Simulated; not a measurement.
# Tl2, r2SCAN: a self-consistent calculation at fixed positions

Program: an electronic-structure code (development build), plane waves with its own PAW datasets. The cell is a known structure type with other elements put in, at an estimated volume. It was generated, and needn't be a real material.

## Input

Lengths are in Å, energies in eV and positions fractional. Keys for the starting density, mixing and convergence are left out.

```yaml
crystal:
  lattice:
    - [2.219306, 3.843946, 0.0]
    - [-2.219306, 3.843946, 0.0]
    - [0.0, -2.562631, 3.854301]
  atoms:
    - { symbol: Tl, position: [0.234, 0.234, 0.702] }
    - { symbol: Tl, position: [0.766, 0.766, 0.298] }
kpoints:
  mp_grid: { grid: [5, 5, 5], shift: [0.0, 0.0, 0.5] }
magnetization:
  spin_polarized: false
scf:
  occupations: { method: gaussian, width: 0.0238 }
  lower_state_search: "off"
hamiltonian:
  pseudopotentials: { kind: paw }
  xc: r2scan
basis:
  ecutwfc: 500
```

## Result

- Free energy: -22916.7520 eV per cell, -11458.3760 eV per atom (its zero depends on the PAW datasets)
- Energy extrapolated to zero smearing: -22916.7515 eV per cell
- Valence electrons: 26
- k-points at the start of the run: 19
- Spin: not polarised

Electrons near each atom are the smooth valence density's integral over a sphere (radii in Å: Tl 1.40). The spheres may overlap, only waves up to 11 Å⁻¹ are summed, and the values aren't ionic charges.

| Atom | Electrons |
|---|---|
| Tl 1 | 11.28 |
| Tl 2 | 11.28 |

Long-wave Fourier components of the smooth valence density, as its integral over the cell times exp(-iG·r), in electrons:

| h k l | d, Å | Re | Im |
|---|---|---|---|
| 0 0 1 | 3.854 | -5.12 | 0.00 |
| 0 1 0 | 3.648 | 1.66 | 0.00 |
| 1 0 0 | 3.648 | 1.66 | 0.00 |
| 1 1 -1 | 3.648 | 1.66 | 0.00 |
| 1 1 0 | 3.201 | -14.4 | 0.00 |
| 0 1 -1 | 3.201 | -14.4 | 0.00 |
| 1 0 -1 | 3.201 | -14.4 | 0.00 |
| 0 1 1 | 2.310 | 9.04 | 0.00 |
| 1 0 1 | 2.310 | 9.04 | 0.00 |
| 1 1 -2 | 2.310 | 9.04 | 0.00 |
| 1 2 -1 | 2.219 | 9.21 | 0.00 |
| 2 1 -1 | 2.219 | 9.21 | 0.00 |
| 1 -1 0 | 2.219 | 9.21 | 0.00 |
| 1 1 1 | 1.982 | 3.65 | 0.00 |

This state isn't known to be the ground state.
